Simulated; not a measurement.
# S8Sc4Mn2, a composed functional: a self-consistent calculation at fixed positions

Program: an electronic-structure code (development build), plane waves with its own PAW datasets. The cell is a slab in vacuum. It was generated, and needn't be a real material.

## Input

Lengths are in Å, energies in eV and positions fractional. Keys for the starting density, mixing and convergence are left out.

```yaml
crystal:
  lattice:
    - [7.490969, 0.0, 0.0]
    - [3.702524, 6.201553, 0.0]
    - [0.0, 0.0, 21.77523318]
  atoms:
    - { symbol: S, position: [0.468049, 0.493388, 0.53287241] }
    - { symbol: S, position: [0.978842, 0.928394, 0.5399113] }
    - { symbol: S, position: [0.455468, 0.954911, 0.52856142] }
    - { symbol: S, position: [0.337914, 0.770726, 0.39333754] }
    - { symbol: S, position: [0.29506, 0.292407, 0.39035173] }
    - { symbol: S, position: [0.806576, 0.75298, 0.39978307] }
    - { symbol: S, position: [0.947845, 0.495029, 0.54363684] }
    - { symbol: S, position: [0.795795, 0.305033, 0.39883131] }
    - { symbol: Sc, position: [0.774864, 0.882756, 0.60964827] }
    - { symbol: Sc, position: [0.64403, 0.64654, 0.46512123] }
    - { symbol: Sc, position: [0.801654, 0.305986, 0.58957039] }
    - { symbol: Sc, position: [0.306372, 0.85715, 0.60694965] }
    - { symbol: Mn, position: [0.302732, 0.308989, 0.50832451] }
    - { symbol: Mn, position: [0.934792, 0.982716, 0.41879764] }
kpoints:
  mp_grid: { grid: [3, 3, 1], shift: [0.5, 0.0, 0.0] }
magnetization:
  spin_polarized: false
scf:
  occupations: { method: fermi_dirac, width: 0.0245 }
  lower_state_search: "off"
hamiltonian:
  pseudopotentials: { kind: paw }
  xc: { exchange: r2scan, correlation: pbe }
efield:
  axis: 3
  dipole_correction: true
basis:
  ecutwfc: 500
```

## Result

- Free energy: -23618.2495 eV per cell, -1687.0178 eV per atom (its zero depends on the PAW datasets)
- Energy extrapolated to zero smearing: -23618.2238 eV per cell
- Valence electrons: 122
- k-points at the start of the run: 5
- Spin: not polarised

Electrons near each atom are the smooth valence density's integral over a sphere (radii in Å: S 1.32, Sc 1.40, Mn 1.40). The spheres may overlap, only waves up to 11 Å⁻¹ are summed, and the values aren't ionic charges.

| Atom | Electrons |
|---|---|
| S 1 | 5.47 |
| S 2 | 5.46 |
| S 3 | 5.61 |
| S 4 | 5.08 |
| S 5 | 4.87 |
| S 6 | 5.33 |
| S 7 | 5.47 |
| S 8 | 5.37 |
| Sc 9 | 9.41 |
| Sc 10 | 9.88 |
| Sc 11 | 9.53 |
| Sc 12 | 9.40 |
| Mn 13 | 14.31 |
| Mn 14 | 14.32 |

Long-wave Fourier components of the smooth valence density, as its integral over the cell times exp(-iG·r), in electrons:

| h k l | d, Å | Re | Im |
|---|---|---|---|
| 0 0 1 | 21.775 | -106 | 1.30 |
| 0 0 2 | 10.888 | 66.1 | -2.24 |
| 0 0 3 | 7.258 | -20.3 | 3.05 |
| 1 0 0 | 6.432 | 2.51 | 9.67 |
| 1 1 0 | 6.393 | 5.22 | -1.91 |
| 0 1 0 | 6.202 | 9.39 | 4.69 |
| 1 0 1 | 6.168 | -1.77 | -10.3 |
| 1 0 -1 | 6.168 | -0.49 | -4.11 |
| 1 1 1 | 6.134 | 0.10 | -0.08 |
| 1 1 -1 | 6.134 | -5.98 | 2.57 |
| 0 1 1 | 5.964 | -7.23 | -0.91 |
| 0 1 -1 | 5.964 | -4.76 | -4.17 |
| 1 0 2 | 5.538 | -3.00 | 6.14 |
| 1 0 -2 | 5.538 | -2.32 | -4.55 |

This state isn't known to be the ground state.
